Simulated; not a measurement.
# Au8Sn2Mg2, a composed functional: a self-consistent calculation at fixed positions

Program: an electronic-structure code (development build), plane waves with its own PAW datasets. The cell is a slab in vacuum. It was generated, and needn't be a real material.

## Input

Lengths are in Å, energies in eV and positions fractional. Keys for the starting density, mixing and convergence are left out.

```yaml
crystal:
  lattice:
    - [5.330984, 0.0, 0.0]
    - [2.680235, -4.566832, 0.0]
    - [0.0, 0.0, 18.459382]
  atoms:
    - { symbol: Au, position: [0.890017, 0.880456, 0.214413] }
    - { symbol: Au, position: [0.221663, 0.222999, 0.421378] }
    - { symbol: Au, position: [0.643295, 0.776551, 0.095957] }
    - { symbol: Au, position: [0.972896, 0.105664, 0.293249] }
    - { symbol: Au, position: [0.393752, 0.854198, 0.204927] }
    - { symbol: Au, position: [0.651091, 0.263367, 0.419778] }
    - { symbol: Au, position: [0.88587, 0.384374, 0.193221] }
    - { symbol: Au, position: [0.291586, 0.688707, 0.4194] }
    - { symbol: Sn, position: [0.013937, 0.097085, 0.034479] }
    - { symbol: Sn, position: [0.422553, 0.307204, 0.292378] }
    - { symbol: Mg, position: [0.465749, 0.339794, 0.096034] }
    - { symbol: Mg, position: [0.744086, 0.765013, 0.33423] }
kpoints:
  mp_grid: { grid: [4, 4, 1], shift: [0.0, 0.0, 0.0] }
magnetization:
  spin_polarized: false
scf:
  occupations: { method: fermi_dirac }
  lower_state_search: "off"
hamiltonian:
  pseudopotentials: { kind: paw }
  xc:
    exchange: { pbe: { weight: 1.0, kappa: 0.779, mu: 0.1721 } }
    correlation: pbe
basis:
  ecutwfc: 420
```

## Result

- Free energy: -120364.1504 eV per cell, -10030.3459 eV per atom (its zero depends on the PAW datasets)
- Energy extrapolated to zero smearing: -120364.0800 eV per cell
- Valence electrons: 200
- k-points at the start of the run: 10
- Spin: not polarised

Electrons near each atom are the smooth valence density's integral over a sphere (radii in Å: Au 1.40, Sn 1.40, Mg 1.40). The spheres may overlap, only waves up to 11 Å⁻¹ are summed, and the values aren't ionic charges.

| Atom | Electrons |
|---|---|
| Au 1 | 18.84 |
| Au 2 | 18.06 |
| Au 3 | 18.13 |
| Au 4 | 19.10 |
| Au 5 | 18.37 |
| Au 6 | 18.65 |
| Au 7 | 18.43 |
| Au 8 | 18.48 |
| Sn 9 | 12.06 |
| Sn 10 | 12.49 |
| Mg 11 | 8.88 |
| Mg 12 | 9.13 |

Long-wave Fourier components of the smooth valence density, as its integral over the cell times exp(-iG·r), in electrons:

| h k l | d, Å | Re | Im |
|---|---|---|---|
| 0 0 1 | 18.459 | -10.0 | -140 |
| 0 0 2 | 9.230 | -25.5 | 9.25 |
| 0 0 3 | 6.153 | -7.91 | -30.5 |
| 0 0 4 | 4.615 | -3.69 | 28.4 |
| 1 1 0 | 4.611 | 15.5 | -13.4 |
| 1 0 0 | 4.598 | -0.54 | 8.13 |
| 0 1 0 | 4.567 | 20.6 | -12.8 |
| 1 1 1 | 4.473 | -21.2 | -24.8 |
| 1 1 -1 | 4.473 | -2.64 | -10.1 |
| 1 0 1 | 4.461 | 18.3 | 18.9 |
| 1 0 -1 | 4.461 | -5.26 | 25.2 |
| 0 1 1 | 4.433 | 5.60 | 1.55 |
| 0 1 -1 | 4.433 | 12.8 | 33.9 |
| 1 1 2 | 4.125 | -15.1 | 20.3 |

This state isn't known to be the ground state.
